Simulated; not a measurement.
# Al2LuGe2, ωPBEh: a self-consistent calculation at fixed positions

Program: an electronic-structure code (development build), plane waves with its own PAW datasets. The cell is strained, with displaced atoms. It was generated, and needn't be a real material.

## Input

Lengths are in Å, energies in eV and positions fractional. Keys for the starting density, mixing and convergence are left out.

```yaml
crystal:
  lattice:
    - [4.094674, 0.015603, 0.029595]
    - [-2.033824, 3.537312, 0.00967]
    - [0.047061, 0.044927, 6.47345]
  atoms:
    - { symbol: Al, position: [0.328053, 0.701972, 0.652985] }
    - { symbol: Al, position: [0.664739, 0.271921, 0.373341] }
    - { symbol: Lu, position: [0.057661, 0.075225, 0.018337] }
    - { symbol: Ge, position: [0.329724, 0.628094, 0.206169] }
    - { symbol: Ge, position: [0.599387, 0.226563, 0.73436] }
kpoints:
  mp_grid: { grid: [3, 3, 2], shift: [0, 0, 0] }
magnetization:
  spin_polarized: false
scf:
  occupations: { method: fermi_dirac }
hamiltonian:
  pseudopotentials: { kind: paw }
  xc: wpbeh
basis:
  ecutwfc: 420
```

## Result

The hybrid ran on the mesh above. Its free energy and density were then corrected to a 5×5×3 mesh, by adding the change that a PBE run showed between the two meshes.

- Free energy: -24389.5791 eV per cell, -4877.9158 eV per atom (its zero depends on the PAW datasets)
- Valence electrons: 59
- k-points at the start of the run: 10
- Spin: not polarised

Electrons near each atom are the smooth valence density's integral over a sphere (radii in Å: Al 1.40, Lu 1.40, Ge 1.40). The spheres may overlap, only waves up to 11 Å⁻¹ are summed, and the values aren't ionic charges.

| Atom | Electrons |
|---|---|
| Al 1 | 2.60 |
| Al 2 | 2.24 |
| Lu 3 | 23.11 |
| Ge 4 | 13.42 |
| Ge 5 | 13.61 |

Long-wave Fourier components of the smooth valence density, as its integral over the cell times exp(-iG·r), in electrons:

| h k l | d, Å | Re | Im |
|---|---|---|---|
| 0 0 1 | 6.473 | 22.0 | -1.95 |
| 1 0 0 | 3.557 | 2.92 | -9.84 |
| 0 1 0 | 3.545 | 10.6 | -11.5 |
| 1 -1 0 | 3.534 | 6.71 | 4.68 |
| 0 0 2 | 3.236 | -1.49 | -11.4 |
| 1 0 1 | 3.143 | 2.06 | -14.7 |
| 0 1 1 | 3.127 | 28.5 | 1.33 |
| 1 -1 1 | 3.109 | 33.6 | -0.85 |
| 1 -1 -1 | 3.095 | 1.82 | 11.3 |
| 1 0 -1 | 3.092 | 30.2 | -3.82 |
| 0 1 -1 | 3.091 | -1.39 | -11.2 |
| 1 0 2 | 2.417 | 19.5 | -3.29 |
| 0 1 2 | 2.407 | 16.5 | -3.71 |
| 1 -1 2 | 2.393 | 25.6 | -0.25 |

This state isn't known to be the ground state.
